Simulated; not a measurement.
# Au4, r2SCAN +U: a self-consistent calculation at fixed positions

Program: an electronic-structure code (development build), plane waves with its own PAW datasets. The cell is a known structure type with other elements put in, then strained and with its atoms displaced. It was generated, and needn't be a real material.

## Input

Lengths are in Å, energies in eV and positions fractional. Keys for the starting density, mixing and convergence are left out.

```yaml
crystal:
  lattice:
    - [3.075585, 0.026183, 0.043535]
    - [-1.515117, 2.700192, -0.033096]
    - [0.140301, -0.042156, 9.768036]
  atoms:
    - { symbol: Au, position: [0.978252, 0.926535, 0.996099] }
    - { symbol: Au, position: [0.045722, 0.998829, 0.506438] }
    - { symbol: Au, position: [0.343879, 0.617078, 0.746564] }
    - { symbol: Au, position: [0.68835, 0.376003, 0.26003] }
kpoints:
  mp_grid: { grid: [7, 7, 2], shift: [0.0, 0.5, 0.5] }
magnetization:
  spin_polarized: false
scf:
  occupations: { method: methfessel_paxton, width: 0.0106 }
  lower_state_search: "off"
hamiltonian:
  pseudopotentials: { kind: paw }
  xc: r2scan
  hubbard:
    projectors: all-electron-ortho-atomic
    sites: [{ species: Au, l: d, u_eff: 4.27 }]
basis:
  ecutwfc: 500
```

## Result

- Free energy: -52652.0029 eV per cell, -13163.0007 eV per atom (its zero depends on the PAW datasets)
- Energy extrapolated to zero smearing: -52652.0029 eV per cell
- Valence electrons: 76
- k-points at the start of the run: 49
- Spin: not polarised

Electrons near each atom are the smooth valence density's integral over a sphere (radii in Å: Au 1.40). The spheres may overlap, only waves up to 11 Å⁻¹ are summed, and the values aren't ionic charges.

| Atom | Electrons |
|---|---|
| Au 1 | 17.70 |
| Au 2 | 17.75 |
| Au 3 | 17.74 |
| Au 4 | 17.71 |

Eigenvalues of the Hubbard occupation matrices (for one spin):

- Au 1 5d: 0.98 0.98 0.99 0.99 0.99
- Au 2 5d: 0.98 0.98 0.99 0.99 0.99
- Au 3 5d: 0.98 0.99 0.99 0.99 0.99
- Au 4 5d: 0.98 0.99 0.99 0.99 0.99

Long-wave Fourier components of the smooth valence density, as its integral over the cell times exp(-iG·r), in electrons:

| h k l | d, Å | Re | Im |
|---|---|---|---|
| 0 0 1 | 9.765 | -1.52 | 1.20 |
| 0 0 2 | 4.882 | 0.07 | 0.79 |
| 0 0 3 | 3.255 | 3.24 | 2.25 |
| 0 1 0 | 2.713 | 4.71 | 4.50 |
| 1 0 0 | 2.695 | 10.8 | -0.55 |
| 1 -1 0 | 2.655 | 14.4 | -5.69 |
| 0 1 -1 | 2.620 | 13.8 | 4.49 |
| 1 0 1 | 2.611 | 18.8 | 2.70 |
| 0 1 1 | 2.608 | -14.6 | 5.12 |
| 1 0 -1 | 2.584 | -17.2 | 5.01 |
| 1 -1 1 | 2.581 | -19.0 | 3.09 |
| 1 -1 -1 | 2.544 | 19.0 | -2.89 |
| 0 0 4 | 2.441 | 37.4 | -2.15 |
| 0 1 -2 | 2.380 | 29.8 | 5.27 |

This state isn't known to be the ground state.
